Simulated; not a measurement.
# SnTl2Cl6, PBE0: a self-consistent calculation at fixed positions

Program: an electronic-structure code (development build), plane waves with its own PAW datasets. The cell matches entry 1010177 of the Crystallography Open Database, at 1.029 times its volume per atom.

## Input

Lengths are in Å, energies in eV and positions fractional. Keys for the starting density, mixing and convergence are left out.

```yaml
crystal:
  lattice:
    - [0.0, 5.033399, 5.033399]
    - [5.033399, 0.0, 5.033399]
    - [5.033399, 5.033399, 0.0]
  atoms:
    - { symbol: Sn, position: [0.0, 0.0, 0.0] }
    - { symbol: Tl, position: [0.25, 0.25, 0.25] }
    - { symbol: Tl, position: [0.75, 0.75, 0.75] }
    - { symbol: Cl, position: [0.76, 0.24, 0.24] }
    - { symbol: Cl, position: [0.24, 0.76, 0.24] }
    - { symbol: Cl, position: [0.24, 0.76, 0.76] }
    - { symbol: Cl, position: [0.76, 0.24, 0.76] }
    - { symbol: Cl, position: [0.24, 0.24, 0.76] }
    - { symbol: Cl, position: [0.76, 0.76, 0.24] }
kpoints:
  mp_grid: { grid: [2, 2, 2], shift: [0, 0, 0] }
magnetization:
  spin_polarized: false
scf:
  occupations: { method: fermi_dirac, width: 0.0293 }
hamiltonian:
  pseudopotentials: { kind: paw }
  xc: pbe0
basis:
  ecutwfc: 420
```

## Result

The hybrid ran on the mesh above. Its free energy and density were then corrected to a 3×3×3 mesh, by adding the change that a PBE run showed between the two meshes.

- Free energy: -35408.6209 eV per cell, -3934.2912 eV per atom (its zero depends on the PAW datasets)
- Valence electrons: 82
- k-points at the start of the run: 3
- Spin: not polarised

Electrons near each atom are the smooth valence density's integral over a sphere (radii in Å: Sn 1.40, Tl 1.40, Cl 1.28). The spheres may overlap, only waves up to 11 Å⁻¹ are summed, and the values aren't ionic charges.

| Atom | Electrons |
|---|---|
| Sn 1 | 12.33 |
| Tl 2 | 11.06 |
| Tl 3 | 11.06 |
| Cl 4 | 6.24 |
| Cl 5 | 6.24 |
| Cl 6 | 6.24 |
| Cl 7 | 6.24 |
| Cl 8 | 6.24 |
| Cl 9 | 6.24 |

Long-wave Fourier components of the smooth valence density, as its integral over the cell times exp(-iG·r), in electrons:

| h k l | d, Å | Re | Im |
|---|---|---|---|
| 0 0 1 | 5.812 | 13.8 | 0.00 |
| 0 1 0 | 5.812 | 13.8 | 0.00 |
| 1 0 0 | 5.812 | 13.8 | 0.00 |
| 1 1 1 | 5.812 | 13.8 | 0.00 |
| 0 1 1 | 5.033 | 2.14 | 0.00 |
| 1 0 1 | 5.033 | 2.14 | 0.00 |
| 1 1 0 | 5.033 | 2.14 | 0.00 |
| 0 1 -1 | 3.559 | 16.6 | 0.00 |
| 1 0 -1 | 3.559 | 16.6 | 0.00 |
| 1 1 2 | 3.559 | 16.6 | 0.00 |
| 1 -1 0 | 3.559 | 16.6 | 0.00 |
| 1 2 1 | 3.559 | 16.6 | 0.00 |
| 2 1 1 | 3.559 | 16.6 | 0.00 |
| 0 1 2 | 3.035 | 7.64 | 0.00 |

This state isn't known to be the ground state.
